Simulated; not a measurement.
# Cu2Co2B6V2, PBE: a self-consistent calculation at fixed positions

Program: an electronic-structure code (development build), plane waves with its own PAW datasets. The cell is a stack of two films. It was generated, and needn't be a real material.

## Input

Lengths are in Å, energies in eV and positions fractional. Keys for the starting density, mixing and convergence are left out.

```yaml
crystal:
  lattice:
    - [2.780014, 0.021517, 0.03199]
    - [-0.346264, -2.687471, -0.059507]
    - [0.162876, 0.291415, 14.88452]
  atoms:
    - { symbol: Cu, position: [0.466677, 0.022219, 0.059119] }
    - { symbol: Cu, position: [0.89292, 0.574854, 0.177506] }
    - { symbol: Co, position: [0.776557, 0.449718, 0.842937] }
    - { symbol: Co, position: [0.23541, 0.958954, 0.715982] }
    - { symbol: B, position: [0.262833, 0.455015, 0.911137] }
    - { symbol: B, position: [0.756244, 0.96503, 0.63342] }
    - { symbol: V, position: [0.236983, 0.447883, 0.52926] }
    - { symbol: V, position: [0.263714, 0.914345, 0.318196] }
    - { symbol: B, position: [0.765151, 0.478216, 0.670411] }
    - { symbol: B, position: [0.248227, 0.975245, 0.890328] }
    - { symbol: B, position: [0.777365, 0.474099, 0.384361] }
    - { symbol: B, position: [0.749703, 0.940543, 0.46024] }
kpoints:
  mp_grid: { grid: [6, 7, 2], shift: [0.0, 0.5, 0.5] }
magnetization:
  spin_polarized: false
scf:
  occupations: { method: fermi_dirac }
  lower_state_search: "off"
hamiltonian:
  pseudopotentials: { kind: paw }
  xc: pbe
basis:
  ecutwfc: 420
```

## Result

- Free energy: -30256.7334 eV per cell, -2521.3945 eV per atom (its zero depends on the PAW datasets)
- Energy extrapolated to zero smearing: -30256.6106 eV per cell
- Valence electrons: 116
- k-points at the start of the run: 42
- Spin: not polarised

Electrons near each atom are the smooth valence density's integral over a sphere (radii in Å: Cu 1.40, Co 1.39, B 1.15, V 1.40). The spheres may overlap, only waves up to 11 Å⁻¹ are summed, and the values aren't ionic charges.

| Atom | Electrons |
|---|---|
| Cu 1 | 18.39 |
| Cu 2 | 18.57 |
| Co 3 | 18.21 |
| Co 4 | 18.00 |
| B 5 | 4.67 |
| B 6 | 4.19 |
| V 7 | 12.80 |
| V 8 | 12.66 |
| B 9 | 4.16 |
| B 10 | 4.21 |
| B 11 | 3.41 |
| B 12 | 3.35 |

Long-wave Fourier components of the smooth valence density, as its integral over the cell times exp(-iG·r), in electrons:

| h k l | d, Å | Re | Im |
|---|---|---|---|
| 0 0 1 | 14.873 | 10.0 | 2.91 |
| 0 0 2 | 7.436 | -12.8 | -9.60 |
| 0 0 3 | 4.957 | -11.4 | -10.4 |
| 0 0 4 | 3.718 | -3.77 | -9.51 |
| 0 0 5 | 2.974 | -15.8 | -2.62 |
| 1 0 0 | 2.754 | 0.72 | -7.47 |
| 1 0 1 | 2.716 | -4.22 | 14.0 |
| 1 0 -1 | 2.700 | -11.1 | 16.7 |
| 0 1 0 | 2.683 | 0.84 | 5.32 |
| 0 1 -1 | 2.659 | -6.43 | -2.62 |
| 0 1 1 | 2.622 | 11.4 | -0.35 |
| 1 0 2 | 2.597 | -22.0 | -2.45 |
| 1 0 -2 | 2.569 | -12.0 | -4.91 |
| 0 1 -2 | 2.557 | -2.88 | -3.03 |

This state isn't known to be the ground state.
